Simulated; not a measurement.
# Li2P2H4O4, r2SCAN: a self-consistent calculation at fixed positions

Program: an electronic-structure code (development build), plane waves with its own PAW datasets. The cell is strained, with displaced atoms. It was generated, and needn't be a real material.

## Input

Lengths are in Å, energies in eV and positions fractional. Keys for the starting density, mixing and convergence are left out.

```yaml
crystal:
  lattice:
    - [0.085055, 5.241763, 0.057447]
    - [4.612234, -2.545962, 0.121952]
    - [1.839804, -0.034382, -6.006046]
  atoms:
    - { symbol: Li, position: [0.252393, 0.995069, 0.998859] }
    - { symbol: Li, position: [0.764644, 0.004835, 0.998331] }
    - { symbol: P, position: [0.810486, 0.613046, 0.732781] }
    - { symbol: P, position: [0.187393, 0.388005, 0.258946] }
    - { symbol: H, position: [0.666793, 0.692741, 0.577591] }
    - { symbol: H, position: [0.977006, 0.310626, 0.415577] }
    - { symbol: H, position: [0.338567, 0.311188, 0.418126] }
    - { symbol: H, position: [0.030689, 0.690584, 0.582005] }
    - { symbol: O, position: [0.913886, 0.834812, 0.854744] }
    - { symbol: O, position: [0.087876, 0.168196, 0.138552] }
    - { symbol: O, position: [0.639975, 0.287118, 0.839277] }
    - { symbol: O, position: [0.363523, 0.71056, 0.159734] }
kpoints:
  mp_grid: { grid: [4, 4, 3], shift: [0.5, 0.5, 0.0] }
magnetization:
  spin_polarized: false
scf:
  occupations: { method: fermi_dirac }
  lower_state_search: "off"
hamiltonian:
  pseudopotentials: { kind: paw }
  xc: r2scan
basis:
  ecutwfc: 500
```

## Result

- Free energy: -4272.8315 eV per cell, -356.0693 eV per atom (its zero depends on the PAW datasets)
- Energy extrapolated to zero smearing: -4272.8315 eV per cell
- Valence electrons: 44
- k-points at the start of the run: 24
- Spin: not polarised

Electrons near each atom are the smooth valence density's integral over a sphere (radii in Å: Li 1.40, P 1.39, H 0.66, O 0.95). The spheres may overlap, only waves up to 11 Å⁻¹ are summed, and the values aren't ionic charges.

| Atom | Electrons |
|---|---|
| Li 1 | 3.86 |
| Li 2 | 4.02 |
| P 3 | 8.55 |
| P 4 | 8.72 |
| H 5 | 0.86 |
| H 6 | 0.86 |
| H 7 | 0.83 |
| H 8 | 0.85 |
| O 9 | 6.05 |
| O 10 | 6.07 |
| O 11 | 5.95 |
| O 12 | 5.98 |

Long-wave Fourier components of the smooth valence density, as its integral over the cell times exp(-iG·r), in electrons:

| h k l | d, Å | Re | Im |
|---|---|---|---|
| 0 0 1 | 6.061 | 14.4 | 0.17 |
| 1 0 0 | 4.600 | 5.49 | 0.00 |
| 0 1 0 | 4.492 | 1.74 | -0.06 |
| 1 -1 0 | 4.455 | 5.86 | 0.17 |
| 0 1 1 | 4.170 | 4.39 | 0.02 |
| 1 0 1 | 3.889 | -14.7 | -0.01 |
| 1 -1 -1 | 3.872 | -14.5 | 0.29 |
| 1 0 -1 | 3.475 | 16.1 | -0.36 |
| 1 -1 1 | 3.361 | 16.2 | 0.27 |
| 0 1 -1 | 3.227 | 9.39 | -0.48 |
| 0 0 2 | 3.031 | -3.80 | -0.16 |
| 0 1 2 | 2.888 | 8.25 | 0.05 |
| 1 -1 -2 | 2.698 | -8.57 | 0.27 |
| 1 0 2 | 2.678 | -8.44 | -0.21 |

This state isn't known to be the ground state.
